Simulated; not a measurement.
# CeSi2K2, r2SCAN: a self-consistent calculation at fixed positions

Program: an electronic-structure code (development build), plane waves with its own PAW datasets. The cell is a known structure type with other elements put in, then strained and with its atoms displaced. It was generated, and needn't be a real material.

## Input

Lengths are in Å, energies in eV and positions fractional. Keys for the starting density, mixing and convergence are left out.

```yaml
crystal:
  lattice:
    - [-0.129736, 4.791988, -0.073493]
    - [4.734455, -0.129736, 0.120775]
    - [2.159355, 2.418146, -5.603359]
  atoms:
    - { symbol: Ce, position: [0.998936, 0.003801, 0.992627] }
    - { symbol: Si, position: [0.379699, 0.374606, 0.226494] }
    - { symbol: Si, position: [0.625224, 0.615007, 0.776949] }
    - { symbol: K, position: [0.742553, 0.235616, 0.501269] }
    - { symbol: K, position: [0.246893, 0.75563, 0.50658] }
kpoints:
  mp_grid: { grid: [4, 4, 3], shift: [0.0, 0.5, 0.5] }
magnetization:
  spin_polarized: false
scf:
  occupations: { method: fermi_dirac }
  lower_state_search: standard
hamiltonian:
  pseudopotentials: { kind: paw }
  xc: r2scan
basis:
  ecutwfc: 500
```

## Result

- Free energy: -10949.0747 eV per cell, -2189.8149 eV per atom (its zero depends on the PAW datasets)
- Energy extrapolated to zero smearing: -10948.9433 eV per cell
- Valence electrons: 38
- k-points at the start of the run: 24
- Spin: not polarised

Electrons near each atom are the smooth valence density's integral over a sphere (radii in Å: Ce 1.40, Si 1.40, K 1.40). The spheres may overlap, only waves up to 11 Å⁻¹ are summed, and the values aren't ionic charges.

| Atom | Electrons |
|---|---|
| Ce 1 | 9.23 |
| Si 2 | 3.20 |
| Si 3 | 3.22 |
| K 4 | 8.10 |
| K 5 | 8.10 |

Long-wave Fourier components of the smooth valence density, as its integral over the cell times exp(-iG·r), in electrons:

| h k l | d, Å | Re | Im |
|---|---|---|---|
| 0 0 1 | 5.620 | -4.98 | 0.76 |
| 1 0 1 | 4.449 | 3.88 | 0.51 |
| 0 1 0 | 4.435 | 4.69 | -0.27 |
| 1 0 0 | 4.358 | 3.69 | 0.11 |
| 0 1 1 | 4.280 | 2.44 | 0.07 |
| 1 -1 0 | 3.455 | -2.60 | -0.03 |
| 1 1 1 | 3.276 | -3.06 | -0.22 |
| 1 -1 1 | 3.021 | 15.0 | 0.16 |
| 0 1 -1 | 3.009 | 5.58 | -0.28 |
| 1 0 2 | 2.992 | 5.19 | 0.41 |
| 1 0 -1 | 2.910 | 5.65 | -0.18 |
| 1 -1 -1 | 2.871 | 14.1 | 0.20 |
| 0 1 2 | 2.867 | 6.18 | 0.28 |
| 1 1 0 | 2.849 | 13.7 | 0.49 |

This state isn't known to be the ground state.
